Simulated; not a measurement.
# Lu2Si2O7, r2SCAN: a self-consistent calculation at fixed positions

Program: an electronic-structure code (development build), plane waves with its own PAW datasets. The cell is a slab in vacuum. It was generated, and needn't be a real material.

## Input

Lengths are in Å, energies in eV and positions fractional. Keys for the starting density, mixing and convergence are left out.

```yaml
crystal:
  lattice:
    - [5.735978, 0.0, 0.0]
    - [-1.228023, -5.496422, 0.0]
    - [0.0, 0.0, 21.38614877]
  atoms:
    - { symbol: Lu, position: [0.799628, 0.397526, 0.55492472] }
    - { symbol: Lu, position: [0.418254, 0.780379, 0.55255432] }
    - { symbol: Si, position: [0.253826, 0.259955, 0.46503901] }
    - { symbol: Si, position: [0.806496, 0.787046, 0.42471106] }
    - { symbol: O, position: [0.033623, 0.030353, 0.44271468] }
    - { symbol: O, position: [0.392242, 0.385287, 0.39745352] }
    - { symbol: O, position: [0.678032, 0.664581, 0.49205978] }
    - { symbol: O, position: [0.156568, 0.442749, 0.50692397] }
    - { symbol: O, position: [0.744973, 0.02632, 0.60030525] }
    - { symbol: O, position: [0.037925, 0.70654, 0.60254649] }
    - { symbol: O, position: [0.471005, 0.149515, 0.50121716] }
kpoints:
  mp_grid: { grid: [3, 4, 1], shift: [0.0, 0.0, 0.0] }
magnetization:
  spin_polarized: false
scf:
  occupations: { method: fermi_dirac }
  lower_state_search: "off"
hamiltonian:
  pseudopotentials: { kind: paw }
  xc: r2scan
efield:
  axis: 3
  dipole_correction: true
basis:
  ecutwfc: 500
```

## Result

- Free energy: -34750.0557 eV per cell, -3159.0960 eV per atom (its zero depends on the PAW datasets)
- Energy extrapolated to zero smearing: -34749.8830 eV per cell
- Valence electrons: 100
- k-points at the start of the run: 7
- Spin: not polarised

Electrons near each atom are the smooth valence density's integral over a sphere (radii in Å: Lu 1.40, Si 1.40, O 0.95). The spheres may overlap, only waves up to 11 Å⁻¹ are summed, and the values aren't ionic charges.

| Atom | Electrons |
|---|---|
| Lu 1 | 22.87 |
| Lu 2 | 22.79 |
| Si 3 | 6.72 |
| Si 4 | 4.14 |
| O 5 | 5.88 |
| O 6 | 5.54 |
| O 7 | 5.84 |
| O 8 | 5.91 |
| O 9 | 5.49 |
| O 10 | 5.49 |
| O 11 | 5.79 |

Long-wave Fourier components of the smooth valence density, as its integral over the cell times exp(-iG·r), in electrons:

| h k l | d, Å | Re | Im |
|---|---|---|---|
| 0 0 1 | 21.386 | -91.7 | 15.2 |
| 0 0 2 | 10.693 | 69.6 | -27.3 |
| 0 0 3 | 7.129 | -40.8 | 34.3 |
| 1 0 0 | 5.598 | -9.72 | 8.87 |
| 0 1 0 | 5.496 | -12.1 | 6.26 |
| 1 0 1 | 5.415 | 2.07 | -7.76 |
| 1 0 -1 | 5.415 | 17.4 | -8.11 |
| 0 0 4 | 5.346 | 13.5 | -35.6 |
| 0 1 1 | 5.323 | 4.63 | -7.07 |
| 0 1 -1 | 5.323 | 18.5 | -3.96 |
| 1 0 2 | 4.960 | 3.33 | 6.74 |
| 1 0 -2 | 4.960 | -22.5 | 4.04 |
| 0 1 2 | 4.888 | 1.46 | 7.74 |
| 0 1 -2 | 4.888 | -21.7 | -0.65 |

This state isn't known to be the ground state.
